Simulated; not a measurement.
# Re4I2, PBE: a self-consistent calculation at fixed positions

Program: an electronic-structure code (development build), plane waves with its own PAW datasets. The cell is a known structure type with other elements put in, then strained and with its atoms displaced. It was generated, and needn't be a real material.

## Input

Lengths are in Å, energies in eV and positions fractional. Keys for the starting density, mixing and convergence are left out.

```yaml
crystal:
  lattice:
    - [4.020888, -0.081182, -0.063148]
    - [-0.081182, 4.109103, -0.059396]
    - [-0.111514, -0.104888, 7.144015]
  atoms:
    - { symbol: Re, position: [0.001127, 0.99818, 0.008005] }
    - { symbol: Re, position: [0.538284, 0.522092, 0.989098] }
    - { symbol: Re, position: [0.533964, 0.994732, 0.676697] }
    - { symbol: Re, position: [0.007827, 0.528163, 0.312672] }
    - { symbol: I, position: [0.498959, 0.005439, 0.254058] }
    - { symbol: I, position: [0.984909, 0.499954, 0.712903] }
kpoints:
  mp_grid: { grid: [5, 5, 3], shift: [0.5, 0.5, 0.5] }
magnetization:
  spin_polarized: false
scf:
  occupations: { method: fermi_dirac }
  lower_state_search: "off"
hamiltonian:
  pseudopotentials: { kind: paw }
  xc: pbe
basis:
  ecutwfc: 420
```

## Result

- Free energy: -58486.2645 eV per cell, -9747.7108 eV per atom (its zero depends on the PAW datasets)
- Energy extrapolated to zero smearing: -58486.1420 eV per cell
- Valence electrons: 94
- k-points at the start of the run: 38
- Spin: not polarised

Electrons near each atom are the smooth valence density's integral over a sphere (radii in Å: Re 1.40, I 1.40). The spheres may overlap, only waves up to 11 Å⁻¹ are summed, and the values aren't ionic charges.

| Atom | Electrons |
|---|---|
| Re 1 | 13.70 |
| Re 2 | 13.67 |
| Re 3 | 13.45 |
| Re 4 | 13.46 |
| I 5 | 15.31 |
| I 6 | 15.24 |

Long-wave Fourier components of the smooth valence density, as its integral over the cell times exp(-iG·r), in electrons:

| h k l | d, Å | Re | Im |
|---|---|---|---|
| 0 0 1 | 7.139 | 11.8 | -0.53 |
| 0 1 0 | 4.105 | 0.26 | 3.45 |
| 1 0 0 | 4.017 | 0.49 | 5.30 |
| 0 1 -1 | 3.606 | 0.99 | 6.81 |
| 0 0 2 | 3.570 | -15.2 | -5.08 |
| 1 0 -1 | 3.550 | 2.05 | -2.57 |
| 0 1 1 | 3.513 | 2.62 | -5.40 |
| 1 0 1 | 3.454 | -5.04 | 5.10 |
| 1 -1 0 | 2.931 | -19.3 | -1.35 |
| 1 1 0 | 2.814 | -19.1 | -0.35 |
| 0 1 -2 | 2.735 | 0.64 | 8.45 |
| 1 -1 -1 | 2.713 | 24.7 | -1.86 |
| 1 0 -2 | 2.712 | -1.24 | -4.15 |
| 1 -1 1 | 2.710 | 20.7 | -0.39 |

This state isn't known to be the ground state.
